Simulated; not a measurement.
# YO6Ba2Nb, a composed functional: a self-consistent calculation at fixed positions

Program: an electronic-structure code (development build), plane waves with its own PAW datasets. The cell is disordered. It was generated, and needn't be a real material.

## Input

Lengths are in Å, energies in eV and positions fractional. Keys for the starting density, mixing and convergence are left out.

```yaml
crystal:
  lattice:
    - [6.662678, -0.606673, 0.972673]
    - [-0.930561, 4.830565, -0.31672]
    - [-0.036946, -0.266945, 5.364444]
  atoms:
    - { symbol: "Y", position: [0.339005, 0.722516, 0.476874] }
    - { symbol: O, position: [0.182307, 0.115911, 0.79613] }
    - { symbol: O, position: [0.219994, 0.473393, 0.867586] }
    - { symbol: O, position: [0.386405, 0.983689, 0.888371] }
    - { symbol: O, position: [0.595388, 0.256269, 0.801898] }
    - { symbol: O, position: [0.420741, 0.69864, 0.013139] }
    - { symbol: O, position: [0.003954, 0.362803, 0.535849] }
    - { symbol: Ba, position: [0.856852, 0.448589, 0.137905] }
    - { symbol: Ba, position: [0.800664, 0.87058, 0.691357] }
    - { symbol: Nb, position: [0.187035, 0.131103, 0.226394] }
kpoints:
  mp_grid: { grid: [3, 4, 4], shift: [0.5, 0.5, 0.0] }
magnetization:
  spin_polarized: false
scf:
  occupations: { method: fermi_dirac, width: 0.017 }
  lower_state_search: "off"
hamiltonian:
  pseudopotentials: { kind: paw }
  xc: { exchange: r2scan, correlation: pbe }
basis:
  ecutwfc: 500
```

## Result

- Free energy: -23750.3120 eV per cell, -2375.0312 eV per atom (its zero depends on the PAW datasets)
- Energy extrapolated to zero smearing: -23750.3086 eV per cell
- Valence electrons: 80
- k-points at the start of the run: 24
- Spin: not polarised

Electrons near each atom are the smooth valence density's integral over a sphere (radii in Å: Y 1.40, O 0.95, Ba 1.40, Nb 1.40). The spheres may overlap, only waves up to 11 Å⁻¹ are summed, and the values aren't ionic charges.

| Atom | Electrons |
|---|---|
| Y 1 | 8.87 |
| O 2 | 5.55 |
| O 3 | 5.51 |
| O 4 | 5.51 |
| O 5 | 5.52 |
| O 6 | 5.52 |
| O 7 | 5.63 |
| Ba 8 | 7.47 |
| Ba 9 | 7.45 |
| Nb 10 | 11.18 |

Long-wave Fourier components of the smooth valence density, as the integral over the cell of the density times exp(-iG·r), in electrons:

| h k l | d, Å | Re | Im |
|---|---|---|---|
| 1 0 0 | 6.441 | 1.93 | -18.7 |
| 0 0 1 | 5.302 | 6.40 | 8.55 |
| 0 1 0 | 4.714 | 2.12 | -5.42 |
| 1 -1 0 | 4.420 | -3.02 | 5.82 |
| 1 0 1 | 4.346 | -10.5 | -9.11 |
| 1 0 -1 | 3.880 | -3.94 | 3.08 |
| 1 -1 1 | 3.676 | -0.98 | -7.95 |
| 0 1 -1 | 3.663 | 0.71 | -6.75 |
| 0 1 1 | 3.398 | 1.63 | -0.31 |
| 1 1 0 | 3.390 | -3.83 | -15.7 |
| 2 0 0 | 3.220 | -9.09 | 4.51 |
| 1 -1 -1 | 3.170 | 3.39 | -3.68 |
| 2 -1 0 | 3.077 | 14.0 | -2.80 |
| 2 0 1 | 2.905 | 0.26 | -0.48 |

This state isn't known to be the ground state.
